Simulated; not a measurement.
# Ca4C6Li2H2, r2SCAN: a self-consistent calculation at fixed positions

Program: an electronic-structure code (development build), plane waves with its own PAW datasets. The cell is strained, with displaced atoms. It was generated, and needn't be a real material.

## Input

Lengths are in Å, energies in eV and positions fractional. Keys for the starting density, mixing and convergence are left out.

```yaml
crystal:
  lattice:
    - [6.713816, 0.044291, 0.04919]
    - [0.044291, 6.789716, 0.010304]
    - [0.027046, 0.005665, 3.723556]
  atoms:
    - { symbol: Ca, position: [0.183778, 0.674888, 0.497216] }
    - { symbol: Ca, position: [0.319511, 0.175282, 0.498629] }
    - { symbol: Ca, position: [0.817944, 0.320643, 0.510491] }
    - { symbol: Ca, position: [0.674431, 0.820747, 0.468939] }
    - { symbol: C, position: [0.625462, 0.157248, 0.002553] }
    - { symbol: C, position: [0.846219, 0.640547, 0.983372] }
    - { symbol: C, position: [0.347293, 0.86815, 0.031932] }
    - { symbol: C, position: [0.129643, 0.374431, 0.00708] }
    - { symbol: C, position: [0.015203, 0.501879, 0.018855] }
    - { symbol: C, position: [0.500124, 0.003724, 0.013965] }
    - { symbol: Li, position: [0.997717, 0.000844, 0.998229] }
    - { symbol: Li, position: [0.512016, 0.492143, 0.001477] }
    - { symbol: H, position: [0.985028, 0.99504, 0.483467] }
    - { symbol: H, position: [0.502268, 0.502209, 0.479659] }
kpoints:
  mp_grid: { grid: [3, 3, 5], shift: [0.5, 0.5, 0.5] }
magnetization:
  spin_polarized: false
scf:
  occupations: { method: gaussian, width: 0.0485 }
  lower_state_search: "off"
hamiltonian:
  pseudopotentials: { kind: paw }
  xc: r2scan
basis:
  ecutwfc: 500
```

## Result

- Free energy: -9242.2796 eV per cell, -660.1628 eV per atom (its zero depends on the PAW datasets)
- Energy extrapolated to zero smearing: -9242.2796 eV per cell
- Valence electrons: 72
- k-points at the start of the run: 23
- Spin: not polarised

Electrons near each atom are the smooth valence density's integral over a sphere (radii in Å: Ca 1.40, C 1.06, Li 1.40, H 0.66). The spheres may overlap, only waves up to 11 Å⁻¹ are summed, and the values aren't ionic charges.

| Atom | Electrons |
|---|---|
| Ca 1 | 8.59 |
| Ca 2 | 8.57 |
| Ca 3 | 8.56 |
| Ca 4 | 8.61 |
| C 5 | 4.14 |
| C 6 | 3.91 |
| C 7 | 4.06 |
| C 8 | 4.61 |
| C 9 | 4.92 |
| C 10 | 4.59 |
| Li 11 | 2.83 |
| Li 12 | 2.91 |
| H 13 | 0.68 |
| H 14 | 0.68 |

Long-wave Fourier components of the smooth valence density, as its integral over the cell times exp(-iG·r), in electrons:

| h k l | d, Å | Re | Im |
|---|---|---|---|
| 0 1 0 | 6.789 | -0.46 | -0.20 |
| 1 0 0 | 6.713 | -0.64 | -0.16 |
| 1 1 0 | 4.805 | -10.6 | -0.12 |
| 1 -1 0 | 4.743 | -11.2 | -0.74 |
| 0 0 1 | 3.723 | -6.38 | -2.30 |
| 0 2 0 | 3.395 | -6.43 | -0.07 |
| 2 0 0 | 3.356 | -7.41 | -1.14 |
| 1 0 1 | 3.276 | 0.07 | 1.15 |
| 0 1 1 | 3.269 | 1.21 | -1.27 |
| 0 1 -1 | 3.261 | -1.84 | 0.74 |
| 1 0 -1 | 3.236 | 0.54 | -1.04 |
| 1 2 0 | 3.045 | -8.04 | -0.89 |
| 2 1 0 | 3.025 | 8.60 | 0.47 |
| 1 -2 0 | 3.014 | 9.53 | -1.59 |

This state isn't known to be the ground state.
